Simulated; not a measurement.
# F6SnCu, a composed functional: a self-consistent calculation at fixed positions

Program: an electronic-structure code (development build), plane waves with its own PAW datasets. The cell is strained, with displaced atoms. It was generated, and needn't be a real material.

## Input

Lengths are in Å, energies in eV and positions fractional. Keys for the starting density, mixing and convergence are left out.

```yaml
crystal:
  lattice:
    - [3.03018, 1.433572, 4.302042]
    - [-2.452004, 4.675551, 0.007024]
    - [-2.649209, 1.572076, 4.347979]
  atoms:
    - { symbol: F, position: [0.732794, 0.238787, 0.169455] }
    - { symbol: F, position: [0.24947, 0.73096, 0.880622] }
    - { symbol: F, position: [0.727806, 0.643802, 0.519859] }
    - { symbol: F, position: [0.242193, 0.35428, 0.508484] }
    - { symbol: Sn, position: [0.461294, 0.465101, 0.017794] }
    - { symbol: Cu, position: [0.942748, 0.96795, 0.059864] }
    - { symbol: F, position: [0.256514, 0.105694, 0.111491] }
    - { symbol: F, position: [0.738431, 0.895825, 0.888895] }
kpoints:
  mp_grid: { grid: [2, 3, 3], shift: [0, 0, 0] }
magnetization:
  spin_polarized: false
scf:
  occupations: { method: fermi_dirac }
hamiltonian:
  pseudopotentials: { kind: paw }
  xc:
    exchange: pbe
    correlation: pbe
    exx: { coeff: 0.213, omega: 0.333 }
total_charge: 2
basis:
  ecutwfc: 420
```

## Result

The hybrid ran on the mesh above. Its free energy and density were then corrected to a 4×4×5 mesh, by adding the change that a PBE run showed between the two meshes.

- Free energy: -17501.4500 eV per cell, -2187.6812 eV per atom (its zero depends on the PAW datasets)
- Valence electrons: 73
- k-points at the start of the run: 10
- Spin: not polarised

Electrons near each atom are the smooth valence density's integral over a sphere (radii in Å: F 0.96, Sn 1.40, Cu 1.40). The spheres may overlap, only waves up to 11 Å⁻¹ are summed, and the values aren't ionic charges.

| Atom | Electrons |
|---|---|
| F 1 | 6.56 |
| F 2 | 6.63 |
| F 3 | 6.65 |
| F 4 | 6.53 |
| Sn 5 | 12.36 |
| Cu 6 | 18.36 |
| F 7 | 6.68 |
| F 8 | 6.52 |

Long-wave Fourier components of the smooth valence density, as its integral over the cell times exp(-iG·r), in electrons:

| h k l | d, Å | Re | Im |
|---|---|---|---|
| 1 0 0 | 4.639 | 3.28 | 3.03 |
| 0 1 1 | 4.411 | 5.71 | -3.90 |
| 0 1 0 | 4.362 | 7.78 | 0.92 |
| 1 0 1 | 4.331 | 7.05 | -2.70 |
| 0 0 1 | 3.944 | 28.3 | -6.86 |
| 1 -1 0 | 3.832 | 29.0 | 4.09 |
| 1 1 1 | 3.744 | 28.7 | 5.97 |
| 1 -1 -1 | 2.836 | 15.0 | 6.14 |
| 1 1 0 | 2.774 | 13.8 | 11.3 |
| 2 0 1 | 2.719 | 15.5 | 8.51 |
| 1 -1 1 | 2.669 | 4.69 | -2.23 |
| 1 1 2 | 2.660 | 1.42 | 0.09 |
| 0 2 1 | 2.639 | 12.9 | 2.26 |
| 1 0 -1 | 2.438 | 2.04 | 4.75 |

This state isn't known to be the ground state.
